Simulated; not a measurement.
# AuNaBa3O8, a composed functional: a self-consistent calculation at fixed positions

Program: an electronic-structure code (development build), plane waves with its own PAW datasets. The cell is a crystal's, with a point defect. It was generated, and needn't be a real material.

## Input

Lengths are in Å, energies in eV and positions fractional. Keys for the starting density, mixing and convergence are left out.

```yaml
crystal:
  lattice:
    - [0.081284, 5.914596, -0.053122]
    - [5.961975, 0.081284, -0.072394]
    - [3.115439, 3.066777, -8.03514]
  atoms:
    - { symbol: Au, position: [0.009875, 0.003573, 0.989868] }
    - { symbol: Na, position: [0.488744, 0.494489, 0.99916] }
    - { symbol: Ba, position: [0.619024, 0.112372, 0.764547] }
    - { symbol: Ba, position: [0.372506, 0.890102, 0.238208] }
    - { symbol: Ba, position: [0.863641, 0.373821, 0.246765] }
    - { symbol: O, position: [0.339183, 0.348806, 0.300428] }
    - { symbol: O, position: [0.650364, 0.649918, 0.694383] }
    - { symbol: O, position: [0.244371, 0.268037, 0.493436] }
    - { symbol: O, position: [0.741982, 0.733415, 0.518231] }
    - { symbol: O, position: [0.228971, 0.246294, 0.000456] }
    - { symbol: O, position: [0.224953, 0.762565, 0.005554] }
    - { symbol: O, position: [0.766833, 0.750037, 0.007528] }
    - { symbol: O, position: [0.762037, 0.234751, 0.003894] }
kpoints:
  mp_grid: { grid: [3, 3, 3], shift: [0.5, 0.5, 0.0] }
magnetization:
  spin_polarized: false
scf:
  occupations: { method: cold, width: 0.0677 }
  lower_state_search: "off"
hamiltonian:
  pseudopotentials: { kind: paw }
  xc: { exchange: { slater: 0.65, b88: 0.35 }, correlation: pbesol }
basis:
  ecutwfc: 420
```

## Result

- Free energy: -36295.9275 eV per cell, -2791.9944 eV per atom (its zero depends on the PAW datasets)
- Energy extrapolated to zero smearing: -36295.9309 eV per cell
- Valence electrons: 106
- k-points at the start of the run: 14
- Spin: not polarised

Electrons near each atom are the smooth valence density's integral over a sphere (radii in Å: Au 1.40, Na 1.40, Ba 1.40, O 0.95). The spheres may overlap, only waves up to 11 Å⁻¹ are summed, and the values aren't ionic charges.

| Atom | Electrons |
|---|---|
| Au 1 | 18.36 |
| Na 2 | 8.63 |
| Ba 3 | 7.30 |
| Ba 4 | 7.32 |
| Ba 5 | 7.31 |
| O 6 | 5.49 |
| O 7 | 5.57 |
| O 8 | 5.41 |
| O 9 | 5.55 |
| O 10 | 5.54 |
| O 11 | 5.61 |
| O 12 | 5.52 |
| O 13 | 5.55 |

Long-wave Fourier components of the smooth valence density, as its integral over the cell times exp(-iG·r), in electrons:

| h k l | d, Å | Re | Im |
|---|---|---|---|
| 0 0 1 | 7.970 | 35.8 | -7.31 |
| 0 1 1 | 5.625 | 8.17 | 4.82 |
| 1 0 1 | 5.574 | -1.56 | -5.28 |
| 0 1 0 | 5.539 | 7.11 | -5.69 |
| 1 0 0 | 5.513 | -0.81 | 3.01 |
| 1 1 1 | 4.255 | 26.1 | 0.64 |
| 1 -1 0 | 4.141 | 26.1 | -0.54 |
| 0 1 2 | 4.013 | 15.2 | 5.28 |
| 1 0 2 | 3.986 | 23.3 | -3.12 |
| 0 0 2 | 3.985 | 28.7 | -0.35 |
| 0 1 -1 | 3.920 | 16.5 | -4.96 |
| 1 0 -1 | 3.919 | 21.8 | 1.75 |
| 1 1 2 | 3.800 | 6.71 | 6.47 |
| 1 1 0 | 3.709 | 6.88 | -5.27 |

This state isn't known to be the ground state.
